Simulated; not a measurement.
# Sn4Cu3RhGd3, a composed functional: a self-consistent calculation at fixed positions

Program: an electronic-structure code (development build), plane waves with its own PAW datasets. The cell is a crystal's, with a point defect. It was generated, and needn't be a real material.

## Input

Lengths are in Å, energies in eV and positions fractional. Keys for the starting density, mixing and convergence are left out.

```yaml
crystal:
  lattice:
    - [-0.04216, -0.017854, 4.556672]
    - [0.09573, -7.098484, 0.02772]
    - [7.311918, 3.456616, -2.361632]
  atoms:
    - { symbol: Sn, position: [0.522647, 0.807423, 0.000909] }
    - { symbol: Sn, position: [0.536683, 0.203577, 0.99676] }
    - { symbol: Cu, position: [0.304958, 0.1631, 0.673635] }
    - { symbol: Cu, position: [0.708919, 0.881759, 0.367285] }
    - { symbol: Rh, position: [0.302537, 0.515141, 0.663956] }
    - { symbol: Cu, position: [0.715265, 0.473299, 0.340574] }
    - { symbol: Gd, position: [0.962025, 0.487476, 0.001628] }
    - { symbol: Gd, position: [0.147895, 0.130027, 0.266794] }
    - { symbol: Gd, position: [0.918018, 0.858568, 0.767587] }
    - { symbol: Sn, position: [0.187256, 0.693683, 0.423363] }
    - { symbol: Sn, position: [0.758604, 0.284034, 0.536819] }
kpoints:
  mp_grid: { grid: [4, 3, 3], shift: [0.0, 0.0, 0.0] }
magnetization:
  spin_polarized: false
scf:
  occupations: { method: cold, width: 0.1636 }
  lower_state_search: "off"
hamiltonian:
  pseudopotentials: { kind: paw }
  xc:
    exchange: { pbe: { weight: 1.0, kappa: 0.572, mu: 0.2763 } }
    correlation: lda
basis:
  ecutwfc: 420
```

## Result

- Free energy: -79342.2527 eV per cell, -7212.9321 eV per atom (its zero depends on the PAW datasets)
- Energy extrapolated to zero smearing: -79342.3592 eV per cell
- Valence electrons: 184
- k-points at the start of the run: 19
- Spin: not polarised

Electrons near each atom are the smooth valence density's integral over a sphere (radii in Å: Sn 1.40, Cu 1.40, Rh 1.40, Gd 1.40). The spheres may overlap, only waves up to 11 Å⁻¹ are summed, and the values aren't ionic charges.

| Atom | Electrons |
|---|---|
| Sn 1 | 12.56 |
| Sn 2 | 12.61 |
| Cu 3 | 18.56 |
| Cu 4 | 18.52 |
| Rh 5 | 16.36 |
| Cu 6 | 18.70 |
| Gd 7 | 15.94 |
| Gd 8 | 15.95 |
| Gd 9 | 15.91 |
| Sn 10 | 12.48 |
| Sn 11 | 12.55 |

Long-wave Fourier components of the smooth valence density, as its integral over the cell times exp(-iG·r), in electrons:

| h k l | d, Å | Re | Im |
|---|---|---|---|
| 0 0 1 | 7.336 | -20.3 | -2.07 |
| 0 1 0 | 6.458 | -4.46 | -5.94 |
| 0 1 -1 | 6.321 | -0.93 | 1.34 |
| 1 0 -1 | 4.374 | -27.9 | 2.74 |
| 1 0 0 | 4.328 | -1.08 | 7.50 |
| 0 1 1 | 4.080 | 6.79 | 3.44 |
| 0 1 -2 | 3.976 | 10.6 | -1.80 |
| 1 1 -1 | 3.848 | 12.4 | -4.59 |
| 1 -1 0 | 3.820 | 6.51 | -10.8 |
| 0 0 2 | 3.668 | -1.54 | 15.1 |
| 0 2 -1 | 3.548 | -3.42 | 11.6 |
| 1 -1 -1 | 3.431 | -13.6 | -7.27 |
| 1 1 -2 | 3.409 | -3.95 | -1.52 |
| 1 1 0 | 3.406 | -18.0 | 3.09 |

This state isn't known to be the ground state.
